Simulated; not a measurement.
# Y2Zr, a composed functional: a self-consistent calculation at fixed positions

Program: an electronic-structure code (development build), plane waves with its own PAW datasets. The cell is a known structure type with other elements put in, at an estimated volume. It was generated, and needn't be a real material.

## Input

Lengths are in Å, energies in eV and positions fractional. Keys for the starting density, mixing and convergence are left out.

```yaml
crystal:
  lattice:
    - [-2.379263, 2.379263, 3.023279]
    - [2.379263, -2.379263, 3.023279]
    - [2.379263, 2.379263, -3.023279]
  atoms:
    - { symbol: "Y", position: [0.75, 0.25, 0.5] }
    - { symbol: "Y", position: [0.25, 0.75, 0.5] }
    - { symbol: Zr, position: [0.0, 0.0, 0.0] }
kpoints:
  mp_grid: { grid: [3, 3, 3], shift: [0, 0, 0] }
magnetization:
  spin_polarized: false
scf:
  occupations: { method: methfessel_paxton, width: 0.0627 }
hamiltonian:
  pseudopotentials: { kind: paw }
  xc: { exchange: pbe, correlation: pbe, exx: { coeff: 0.07 } }
basis:
  ecutwfc: 420
```

## Result

The hybrid ran on the mesh above. Its free energy and density were then corrected to a 5×5×5 mesh, by adding the change that a PBE run showed between the two meshes.

- Free energy: -11878.0686 eV per cell, -3959.3562 eV per atom (its zero depends on the PAW datasets)
- Valence electrons: 34
- k-points at the start of the run: 6
- Spin: not polarised

Electrons near each atom are the smooth valence density's integral over a sphere (radii in Å: Y 1.40, Zr 1.40). The spheres may overlap, only waves up to 11 Å⁻¹ are summed, and the values aren't ionic charges.

| Atom | Electrons |
|---|---|
| Y 1 | 9.36 |
| Y 2 | 9.36 |
| Zr 3 | 10.68 |

Long-wave Fourier components of the smooth valence density, as its integral over the cell times exp(-iG·r), in electrons:

| h k l | d, Å | Re | Im |
|---|---|---|---|
| 0 1 0 | 3.739 | 7.46 | 0.00 |
| 0 1 -1 | 3.739 | 7.46 | 0.00 |
| 1 0 0 | 3.739 | 7.46 | 0.00 |
| 1 0 -1 | 3.739 | 7.46 | 0.00 |
| 0 0 1 | 3.365 | -5.17 | 0.00 |
| 1 -1 0 | 3.365 | -5.17 | 0.00 |
| 1 1 -1 | 3.023 | -4.44 | 0.00 |
| 1 -1 1 | 2.379 | 12.1 | 0.00 |
| 1 -1 -1 | 2.379 | 12.1 | 0.00 |
| 0 2 -1 | 2.249 | 11.0 | 0.00 |
| 1 1 0 | 2.249 | 11.0 | 0.00 |
| 1 1 -2 | 2.249 | 11.0 | 0.00 |
| 2 0 -1 | 2.249 | 11.0 | 0.00 |
| 0 1 1 | 2.007 | 3.08 | 0.00 |

This state isn't known to be the ground state.
